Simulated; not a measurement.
# Zn4Pd2O8, PBE: a self-consistent calculation at fixed positions

Program: an electronic-structure code (development build), plane waves with its own PAW datasets. The cell is strained, with displaced atoms. It was generated, and needn't be a real material.

## Input

Lengths are in Å, energies in eV and positions fractional. Keys for the starting density, mixing and convergence are left out.

```yaml
crystal:
  lattice:
    - [0.026104, 4.182404, 4.193056]
    - [4.178517, 0.007875, 4.211285]
    - [4.214895, 4.23701, -0.028503]
  atoms:
    - { symbol: Zn, position: [0.494936, 0.526666, 0.505051] }
    - { symbol: Zn, position: [0.981166, 0.543338, 0.465048] }
    - { symbol: Zn, position: [0.467657, 0.521449, 0.018862] }
    - { symbol: Zn, position: [0.535943, 0.004778, 0.498648] }
    - { symbol: Pd, position: [0.902617, 0.875415, 0.851069] }
    - { symbol: Pd, position: [0.120072, 0.129982, 0.110659] }
    - { symbol: O, position: [0.251912, 0.226802, 0.255007] }
    - { symbol: O, position: [0.239331, 0.7524, 0.716211] }
    - { symbol: O, position: [0.288784, 0.223818, 0.744113] }
    - { symbol: O, position: [0.755339, 0.23989, 0.746679] }
    - { symbol: O, position: [0.734087, 0.237649, 0.259943] }
    - { symbol: O, position: [0.769488, 0.730702, 0.755502] }
    - { symbol: O, position: [0.224552, 0.768288, 0.280869] }
    - { symbol: O, position: [0.732352, 0.75449, 0.248396] }
kpoints:
  mp_grid: { grid: [4, 4, 4], shift: [0.0, 0.5, 0.0] }
magnetization:
  spin_polarized: false
scf:
  occupations: { method: fermi_dirac }
  lower_state_search: "off"
hamiltonian:
  pseudopotentials: { kind: paw }
  xc: pbe
basis:
  ecutwfc: 420
```

## Result

- Free energy: -31745.3429 eV per cell, -2267.5245 eV per atom (its zero depends on the PAW datasets)
- Energy extrapolated to zero smearing: -31745.2394 eV per cell
- Valence electrons: 132
- k-points at the start of the run: 32
- Spin: not polarised

Electrons near each atom are the smooth valence density's integral over a sphere (radii in Å: Zn 1.40, Pd 1.40, O 0.95). The spheres may overlap, only waves up to 11 Å⁻¹ are summed, and the values aren't ionic charges.

| Atom | Electrons |
|---|---|
| Zn 1 | 11.99 |
| Zn 2 | 11.71 |
| Zn 3 | 11.32 |
| Zn 4 | 12.04 |
| Pd 5 | 19.04 |
| Pd 6 | 18.59 |
| O 7 | 5.67 |
| O 8 | 5.95 |
| O 9 | 5.71 |
| O 10 | 5.71 |
| O 11 | 5.75 |
| O 12 | 5.74 |
| O 13 | 5.79 |
| O 14 | 5.71 |

Long-wave Fourier components of the smooth valence density, as its integral over the cell times exp(-iG·r), in electrons:

| h k l | d, Å | Re | Im |
|---|---|---|---|
| 0 0 1 | 4.898 | -2.80 | -0.85 |
| 1 1 1 | 4.854 | -2.87 | -1.41 |
| 0 1 0 | 4.841 | 3.52 | 5.14 |
| 1 0 0 | 4.814 | 2.48 | -0.29 |
| 1 1 0 | 4.216 | 2.67 | 3.92 |
| 1 0 1 | 4.205 | 2.06 | -3.56 |
| 0 1 1 | 4.183 | -1.30 | -2.27 |
| 0 1 -1 | 2.994 | 21.1 | -7.64 |
| 1 1 2 | 2.988 | -21.2 | -7.55 |
| 1 0 -1 | 2.973 | 22.2 | -5.82 |
| 1 2 1 | 2.966 | -23.0 | -4.05 |
| 2 1 1 | 2.961 | -21.5 | 6.13 |
| 1 -1 0 | 2.944 | 22.0 | -2.50 |
| 1 0 2 | 2.554 | -29.9 | 3.29 |

This state isn't known to be the ground state.
